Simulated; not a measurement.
# YPt3, a composed functional: a self-consistent calculation at fixed positions

Program: an electronic-structure code (development build), plane waves with its own PAW datasets. The cell is disordered. It was generated, and needn't be a real material.

## Input

Lengths are in Å, energies in eV and positions fractional. Keys for the starting density, mixing and convergence are left out.

```yaml
crystal:
  lattice:
    - [4.474888, 0.577594, 0.113942]
    - [0.464573, 3.834899, 0.556669]
    - [-0.034449, 0.853247, 4.419779]
  atoms:
    - { symbol: "Y", position: [0.118809, 0.356962, 0.195249] }
    - { symbol: Pt, position: [0.088919, 0.005676, 0.780185] }
    - { symbol: Pt, position: [0.546705, 0.725726, 0.253146] }
    - { symbol: Pt, position: [0.611232, 0.451273, 0.823849] }
kpoints:
  mp_grid: { grid: [4, 5, 4], shift: [0.5, 0.0, 0.0] }
magnetization:
  spin_polarized: false
scf:
  occupations: { method: fermi_dirac, width: 0.1205 }
  lower_state_search: "off"
hamiltonian:
  pseudopotentials: { kind: paw }
  xc: { exchange: { rpbe: 0.81, b88: 0.19 }, correlation: pbe }
basis:
  ecutwfc: 420
```

## Result

- Free energy: -41482.5052 eV per cell, -10370.6263 eV per atom (its zero depends on the PAW datasets)
- Energy extrapolated to zero smearing: -41482.4533 eV per cell
- Valence electrons: 65
- k-points at the start of the run: 40
- Spin: not polarised

Electrons near each atom are the smooth valence density's integral over a sphere (radii in Å: Y 1.40, Pt 1.40). The spheres may overlap, only waves up to 11 Å⁻¹ are summed, and the values aren't ionic charges.

| Atom | Electrons |
|---|---|
| Y 1 | 9.47 |
| Pt 2 | 17.29 |
| Pt 3 | 17.31 |
| Pt 4 | 17.33 |

Long-wave Fourier components of the smooth valence density, as its integral over the cell times exp(-iG·r), in electrons:

| h k l | d, Å | Re | Im |
|---|---|---|---|
| 1 0 0 | 4.369 | -6.79 | 0.56 |
| 0 0 1 | 4.253 | 11.0 | 5.32 |
| 0 1 0 | 3.576 | -5.28 | 3.14 |
| 0 1 1 | 3.321 | 6.90 | 3.39 |
| 1 1 0 | 3.180 | 12.8 | -22.9 |
| 1 0 -1 | 3.115 | 0.47 | -7.92 |
| 1 0 1 | 2.985 | -1.24 | 9.14 |
| 1 1 1 | 2.936 | 2.56 | 20.7 |
| 1 -1 0 | 2.482 | 16.5 | 0.19 |
| 1 -1 -1 | 2.424 | -18.6 | -10.3 |
| 0 1 -1 | 2.381 | -10.8 | -7.07 |
| 1 1 -1 | 2.280 | 4.64 | -19.5 |
| 2 0 0 | 2.185 | 10.8 | -21.3 |
| 0 1 2 | 2.163 | 0.10 | -5.32 |

This state isn't known to be the ground state.
